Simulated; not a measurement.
# Si8Re4, LDA: a self-consistent calculation at fixed positions

Program: an electronic-structure code (development build), plane waves with its own PAW datasets. The cell is strained, with displaced atoms. It was generated, and needn't be a real material.

## Input

Lengths are in Å, energies in eV and positions fractional. Keys for the starting density, mixing and convergence are left out.

```yaml
crystal:
  lattice:
    - [-1.48043, 4.680022, 3.78309]
    - [6.129378, 0.051614, 0.021198]
    - [1.532307, 1.483175, -3.667556]
  atoms:
    - { symbol: Si, position: [0.17276, 0.161712, 0.493489] }
    - { symbol: Si, position: [0.148856, 0.666869, 0.456436] }
    - { symbol: Si, position: [0.659181, 0.181712, 0.969583] }
    - { symbol: Si, position: [0.679427, 0.666065, 0.981609] }
    - { symbol: Si, position: [0.327188, 0.319042, 0.013027] }
    - { symbol: Si, position: [0.328808, 0.827746, 0.011041] }
    - { symbol: Si, position: [0.827554, 0.339215, 0.491484] }
    - { symbol: Si, position: [0.826936, 0.830781, 0.492001] }
    - { symbol: Re, position: [0.993313, 0.994032, 0.013099] }
    - { symbol: Re, position: [0.005632, 0.496553, 0.98587] }
    - { symbol: Re, position: [0.505042, 0.97544, 0.509784] }
    - { symbol: Re, position: [0.490623, 0.494811, 0.487237] }
kpoints:
  mp_grid: { grid: [3, 3, 5], shift: [0.5, 0.5, 0.0] }
magnetization:
  spin_polarized: false
scf:
  occupations: { method: gaussian, width: 0.0293 }
  lower_state_search: "off"
hamiltonian:
  pseudopotentials: { kind: paw }
  xc: lda
basis:
  ecutwfc: 420
```

## Result

- Free energy: -47300.3792 eV per cell, -3941.6983 eV per atom (its zero depends on the PAW datasets)
- Energy extrapolated to zero smearing: -47300.3771 eV per cell
- Valence electrons: 92
- k-points at the start of the run: 23
- Spin: not polarised

Electrons near each atom are the smooth valence density's integral over a sphere (radii in Å: Si 1.40, Re 1.40). The spheres may overlap, only waves up to 11 Å⁻¹ are summed, and the values aren't ionic charges.

| Atom | Electrons |
|---|---|
| Si 1 | 4.36 |
| Si 2 | 4.55 |
| Si 3 | 4.38 |
| Si 4 | 4.50 |
| Si 5 | 4.37 |
| Si 6 | 4.42 |
| Si 7 | 4.34 |
| Si 8 | 4.46 |
| Re 9 | 14.51 |
| Re 10 | 14.52 |
| Re 11 | 14.46 |
| Re 12 | 14.49 |

Long-wave Fourier components of the smooth valence density, as the integral over the cell of the density times exp(-iG·r), in electrons:

| h k l | d, Å | Re | Im |
|---|---|---|---|
| 1 0 0 | 5.764 | 0.23 | -0.09 |
| 0 1 0 | 5.675 | -0.30 | 1.68 |
| 1 -1 0 | 4.309 | 0.23 | 1.96 |
| 1 -1 -1 | 3.831 | -0.03 | 1.35 |
| 1 1 0 | 3.823 | -0.42 | 0.66 |
| 0 0 1 | 3.781 | -0.01 | -0.62 |
| 0 1 1 | 3.719 | 0.41 | -1.26 |
| 1 0 -1 | 3.700 | 34.2 | 0.41 |
| 2 0 0 | 2.882 | 27.7 | 0.36 |
| 0 2 0 | 2.838 | 26.9 | 3.85 |
| 2 -1 -1 | 2.838 | 0.46 | 3.89 |
| 1 -2 -1 | 2.825 | 26.6 | -3.54 |
| 1 0 1 | 2.806 | 26.7 | -0.02 |
| 0 1 -1 | 2.777 | -0.14 | -0.73 |

This state isn't known to be the ground state.
